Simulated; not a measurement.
# K2Sb2O4, PBE0: a self-consistent calculation at fixed positions

Program: an electronic-structure code (development build), plane waves with its own PAW datasets. The cell is a known structure type with other elements put in, at an estimated volume. It was generated, and needn't be a real material.

## Input

Lengths are in Å, energies in eV and positions fractional. Keys for the starting density, mixing and convergence are left out.

```yaml
crystal:
  lattice:
    - [3.927004, 4.736464, 0.0]
    - [3.927004, -4.736464, 0.0]
    - [2.856429, 0.0, -4.589045]
  atoms:
    - { symbol: K, position: [0.64782, 0.35218, 0.75] }
    - { symbol: K, position: [0.35218, 0.64782, 0.25] }
    - { symbol: Sb, position: [0.08025, 0.91975, 0.75] }
    - { symbol: Sb, position: [0.91975, 0.08025, 0.25] }
    - { symbol: O, position: [0.7868, 0.8742, 0.7015] }
    - { symbol: O, position: [0.1258, 0.2132, 0.7985] }
    - { symbol: O, position: [0.2132, 0.1258, 0.2985] }
    - { symbol: O, position: [0.8742, 0.7868, 0.2015] }
kpoints:
  mp_grid: { grid: [2, 2, 3], shift: [0, 0, 0] }
magnetization:
  spin_polarized: false
scf:
  occupations: { method: fermi_dirac, width: 0.0701 }
hamiltonian:
  pseudopotentials: { kind: paw }
  xc: pbe0
basis:
  ecutwfc: 420
```

## Result

The hybrid ran on the mesh above. Its free energy and density were then corrected to a 4×4×4 mesh, by adding the change that a PBE run showed between the two meshes.

- Free energy: -18324.2247 eV per cell, -2290.5281 eV per atom (its zero depends on the PAW datasets)
- Valence electrons: 72
- k-points at the start of the run: 6
- Spin: not polarised

Electrons near each atom are the smooth valence density's integral over a sphere (radii in Å: K 1.40, Sb 1.40, O 0.95). The spheres may overlap, only waves up to 11 Å⁻¹ are summed, and the values aren't ionic charges.

| Atom | Electrons |
|---|---|
| K 1 | 7.81 |
| K 2 | 7.81 |
| Sb 3 | 13.76 |
| Sb 4 | 13.76 |
| O 5 | 5.80 |
| O 6 | 5.80 |
| O 7 | 5.80 |
| O 8 | 5.80 |

Long-wave Fourier components of the smooth valence density, as its integral over the cell times exp(-iG·r), in electrons:

| h k l | d, Å | Re | Im |
|---|---|---|---|
| 0 1 0 | 5.452 | 23.3 | 0.00 |
| 1 0 0 | 5.452 | 23.3 | 0.00 |
| 1 -1 0 | 4.737 | 27.0 | 0.00 |
| 0 1 1 | 4.633 | 0.67 | 0.00 |
| 1 0 1 | 4.633 | -0.67 | 0.00 |
| 1 1 0 | 3.334 | 19.8 | 0.00 |
| 1 -1 1 | 3.296 | 16.8 | 0.00 |
| 1 -1 -1 | 3.296 | -16.8 | 0.00 |
| 0 2 1 | 2.975 | -31.8 | 0.00 |
| 2 0 1 | 2.975 | 31.8 | 0.00 |
| 0 1 -1 | 2.940 | -2.82 | 0.00 |
| 1 0 -1 | 2.940 | 2.82 | 0.00 |
| 1 -2 0 | 2.854 | 15.4 | 0.00 |
| 2 -1 0 | 2.854 | 15.4 | 0.00 |

This state isn't known to be the ground state.
